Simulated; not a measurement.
# Ge4Pd6I, PBE with spin-orbit coupling: a self-consistent calculation at fixed positions

Program: an electronic-structure code (development build), plane waves with its own PAW datasets. The cell is a known structure type with other elements put in, then strained and with its atoms displaced. It was generated, and needn't be a real material.

## Input

Lengths are in Å, energies in eV and positions fractional. Keys for the starting density, mixing and convergence are left out.

```yaml
crystal:
  lattice:
    - [0.026068, 5.520761, -0.006021]
    - [4.810845, -2.737802, -0.047256]
    - [3.287376, 0.022854, -7.265378]
  atoms:
    - { symbol: Ge, position: [0.337324, 0.667214, 0.500526] }
    - { symbol: Ge, position: [0.666413, 0.331281, 0.502556] }
    - { symbol: Ge, position: [0.11163, 0.244386, 0.873657] }
    - { symbol: Ge, position: [0.869543, 0.747069, 0.126548] }
    - { symbol: Pd, position: [0.405256, 0.801933, 0.186373] }
    - { symbol: Pd, position: [0.59429, 0.197881, 0.807405] }
    - { symbol: I, position: [0.011685, 0.998822, 0.500407] }
    - { symbol: Pd, position: [0.609754, 0.712871, 0.812477] }
    - { symbol: Pd, position: [0.88697, 0.285793, 0.187068] }
    - { symbol: Pd, position: [0.389492, 0.285781, 0.186668] }
    - { symbol: Pd, position: [0.096037, 0.704835, 0.815841] }
kpoints:
  mp_grid: { grid: [4, 4, 3], shift: [0.5, 0.0, 0.0] }
magnetization:
  noncollinear: true
  spin_orbit: true
scf:
  occupations: { method: methfessel_paxton, width: 0.2799 }
hamiltonian:
  pseudopotentials: { kind: paw_fr }
  xc: pbe
basis:
  ecutwfc: 420
```

## Result

- Free energy: -66545.2145 eV per cell, -6049.5650 eV per atom (its zero depends on the PAW datasets)
- Energy extrapolated to zero smearing: -66545.2132 eV per cell
- Valence electrons: 181
- k-points at the start of the run: 24
- Spin: spinor wavefunctions, with every site's spin moment under 0.01 μB

Electrons near each atom are the smooth valence density's integral over a sphere (radii in Å: Ge 1.40, Pd 1.40, I 1.40). The spheres may overlap, only waves up to 11 Å⁻¹ are summed, and the values aren't ionic charges.

| Atom | Electrons |
|---|---|
| Ge 1 | 12.80 |
| Ge 2 | 12.88 |
| Ge 3 | 12.99 |
| Ge 4 | 13.01 |
| Pd 5 | 17.38 |
| Pd 6 | 17.42 |
| I 7 | 15.22 |
| Pd 8 | 17.36 |
| Pd 9 | 17.38 |
| Pd 10 | 17.39 |
| Pd 11 | 17.41 |

Long-wave Fourier components of the smooth valence density, as its integral over the cell times exp(-iG·r), in electrons:

| h k l | d, Å | Re | Im |
|---|---|---|---|
| 0 0 1 | 7.231 | 15.2 | 0.43 |
| 0 1 1 | 4.728 | -14.0 | 0.12 |
| 1 0 0 | 4.685 | -5.87 | 1.34 |
| 1 -1 0 | 4.653 | -5.60 | -0.98 |
| 1 0 1 | 4.417 | -2.96 | 2.57 |
| 1 -1 -1 | 4.381 | -4.00 | 1.20 |
| 0 1 0 | 4.374 | -2.80 | -0.19 |
| 0 1 2 | 3.641 | 5.12 | 0.87 |
| 0 0 2 | 3.615 | -23.8 | -0.99 |
| 1 0 -1 | 3.578 | 6.48 | 0.29 |
| 1 -1 1 | 3.568 | 5.57 | 0.90 |
| 1 0 2 | 3.241 | 19.3 | 0.40 |
| 1 -1 -2 | 3.224 | 18.5 | -0.39 |
| 0 1 -1 | 3.193 | 5.48 | 0.78 |

This state isn't known to be the ground state.
